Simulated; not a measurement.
# YIr2Ga2, PBE: a self-consistent calculation at fixed positions

Program: an electronic-structure code (development build), plane waves with its own PAW datasets. The cell is a known structure type with other elements put in, at an estimated volume. It was generated, and needn't be a real material.

## Input

Lengths are in Å, energies in eV and positions fractional. Keys for the starting density, mixing and convergence are left out.

```yaml
crystal:
  lattice:
    - [0.0, 4.217092, 0.0]
    - [4.217092, 0.0, 0.0]
    - [2.108546, 2.108546, -4.838996]
  atoms:
    - { symbol: "Y", position: [0.0, 0.0, 0.0] }
    - { symbol: Ir, position: [0.75, 0.25, 0.5] }
    - { symbol: Ir, position: [0.25, 0.75, 0.5] }
    - { symbol: Ga, position: [0.375, 0.375, 0.25] }
    - { symbol: Ga, position: [0.625, 0.625, 0.75] }
kpoints:
  mp_grid: { grid: [5, 5, 4], shift: [0.0, 0.0, 0.0] }
magnetization:
  spin_polarized: false
scf:
  occupations: { method: fermi_dirac, width: 0.0587 }
  lower_state_search: "off"
hamiltonian:
  pseudopotentials: { kind: paw }
  xc: pbe
basis:
  ecutwfc: 420
```

## Result

- Free energy: -35288.6386 eV per cell, -7057.7277 eV per atom (its zero depends on the PAW datasets)
- Energy extrapolated to zero smearing: -35288.6258 eV per cell
- Valence electrons: 71
- k-points at the start of the run: 33
- Spin: not polarised

Electrons near each atom are the smooth valence density's integral over a sphere (radii in Å: Y 1.40, Ir 1.40, Ga 1.40). The spheres may overlap, only waves up to 11 Å⁻¹ are summed, and the values aren't ionic charges.

| Atom | Electrons |
|---|---|
| Y 1 | 8.82 |
| Ir 2 | 16.20 |
| Ir 3 | 16.20 |
| Ga 4 | 12.81 |
| Ga 5 | 12.81 |

Long-wave Fourier components of the smooth valence density, as its integral over the cell times exp(-iG·r), in electrons:

| h k l | d, Å | Re | Im |
|---|---|---|---|
| 0 0 1 | 4.839 | -19.6 | 0.00 |
| 0 1 0 | 3.866 | -7.81 | 0.00 |
| 0 1 1 | 3.866 | -7.81 | 0.00 |
| 1 0 0 | 3.866 | -7.81 | 0.00 |
| 1 0 1 | 3.866 | -7.81 | 0.00 |
| 1 1 1 | 2.982 | 3.48 | 0.00 |
| 1 -1 0 | 2.982 | 3.49 | 0.00 |
| 0 1 2 | 2.562 | 15.9 | 0.00 |
| 0 1 -1 | 2.562 | 15.9 | 0.00 |
| 1 0 2 | 2.562 | 15.9 | 0.00 |
| 1 0 -1 | 2.562 | 15.9 | 0.00 |
| 1 1 0 | 2.539 | 20.7 | 0.00 |
| 1 1 2 | 2.539 | 20.6 | 0.00 |
| 1 -1 1 | 2.539 | 20.6 | 0.00 |

This state isn't known to be the ground state.
